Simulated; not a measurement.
# Sm2Cs2Se6Zn2, a composed functional: a self-consistent calculation at fixed positions

Program: an electronic-structure code (development build), plane waves with its own PAW datasets. The cell matches entry 4317670 of the Crystallography Open Database, at 0.977 times its volume per atom.

## Input

Lengths are in Å, energies in eV and positions fractional. Keys for the starting density, mixing and convergence are left out.

```yaml
crystal:
  lattice:
    - [2.08025138, 7.81452247, 0.0]
    - [2.08025138, -7.81452247, 0.0]
    - [0.0, 0.0, -11.0146421]
  atoms:
    - { symbol: Sm, position: [0.0, 0.0, 0.0] }
    - { symbol: Sm, position: [0.0, 0.0, 0.5] }
    - { symbol: Cs, position: [0.74053, 0.25947, 0.75] }
    - { symbol: Cs, position: [0.25947, 0.74053, 0.25] }
    - { symbol: Se, position: [0.37981, 0.62019, 0.93795] }
    - { symbol: Se, position: [0.62019, 0.37981, 0.43795] }
    - { symbol: Se, position: [0.62019, 0.37981, 0.06205] }
    - { symbol: Se, position: [0.37981, 0.62019, 0.56205] }
    - { symbol: Se, position: [0.05473, 0.94527, 0.75] }
    - { symbol: Se, position: [0.94527, 0.05473, 0.25] }
    - { symbol: Zn, position: [0.45985, 0.54015, 0.75] }
    - { symbol: Zn, position: [0.54015, 0.45985, 0.25] }
kpoints:
  mp_grid: { grid: [5, 5, 2], shift: [0.5, 0.5, 0.0] }
magnetization:
  spin_polarized: false
scf:
  occupations: { method: cold, width: 0.0123 }
  lower_state_search: "off"
hamiltonian:
  pseudopotentials: { kind: paw }
  xc: { exchange: b88, correlation: pbe }
basis:
  ecutwfc: 420
```

## Result

- Free energy: -67477.6037 eV per cell, -5623.1336 eV per atom (its zero depends on the PAW datasets)
- Energy extrapolated to zero smearing: -67477.6054 eV per cell
- Valence electrons: 170
- k-points at the start of the run: 18
- Spin: not polarised

Electrons near each atom are the smooth valence density's integral over a sphere (radii in Å: Sm 1.40, Cs 1.40, Se 1.40, Zn 1.40). The spheres may overlap, only waves up to 11 Å⁻¹ are summed, and the values aren't ionic charges.

| Atom | Electrons |
|---|---|
| Sm 1 | 13.67 |
| Sm 2 | 13.67 |
| Cs 3 | 6.69 |
| Cs 4 | 6.69 |
| Se 5 | 15.10 |
| Se 6 | 15.10 |
| Se 7 | 15.10 |
| Se 8 | 15.10 |
| Se 9 | 15.13 |
| Se 10 | 15.13 |
| Zn 11 | 11.38 |
| Zn 12 | 11.38 |

Long-wave Fourier components of the smooth valence density, as its integral over the cell times exp(-iG·r), in electrons:

| h k l | d, Å | Re | Im |
|---|---|---|---|
| 1 -1 0 | 7.814 | 60.3 | 0.00 |
| 1 -1 1 | 6.373 | -12.6 | 0.00 |
| 1 -1 -1 | 6.373 | 12.6 | 0.00 |
| 0 0 2 | 5.507 | 4.24 | 0.00 |
| 1 -1 2 | 4.502 | -1.91 | 0.00 |
| 1 -1 -2 | 4.502 | -1.91 | 0.00 |
| 0 1 0 | 4.021 | -10.6 | 0.00 |
| 1 0 0 | 4.021 | -10.6 | 0.00 |
| 2 -2 0 | 3.907 | -5.00 | 0.00 |
| 0 1 1 | 3.777 | -17.3 | 0.00 |
| 0 1 -1 | 3.777 | 17.3 | 0.00 |
| 1 0 1 | 3.777 | 17.3 | 0.00 |
| 1 0 -1 | 3.777 | -17.3 | 0.00 |
| 2 -2 1 | 3.682 | 4.20 | 0.00 |

A later search on this cell and these settings reached a state 4.9 meV per atom lower, so the state above isn't the ground state.
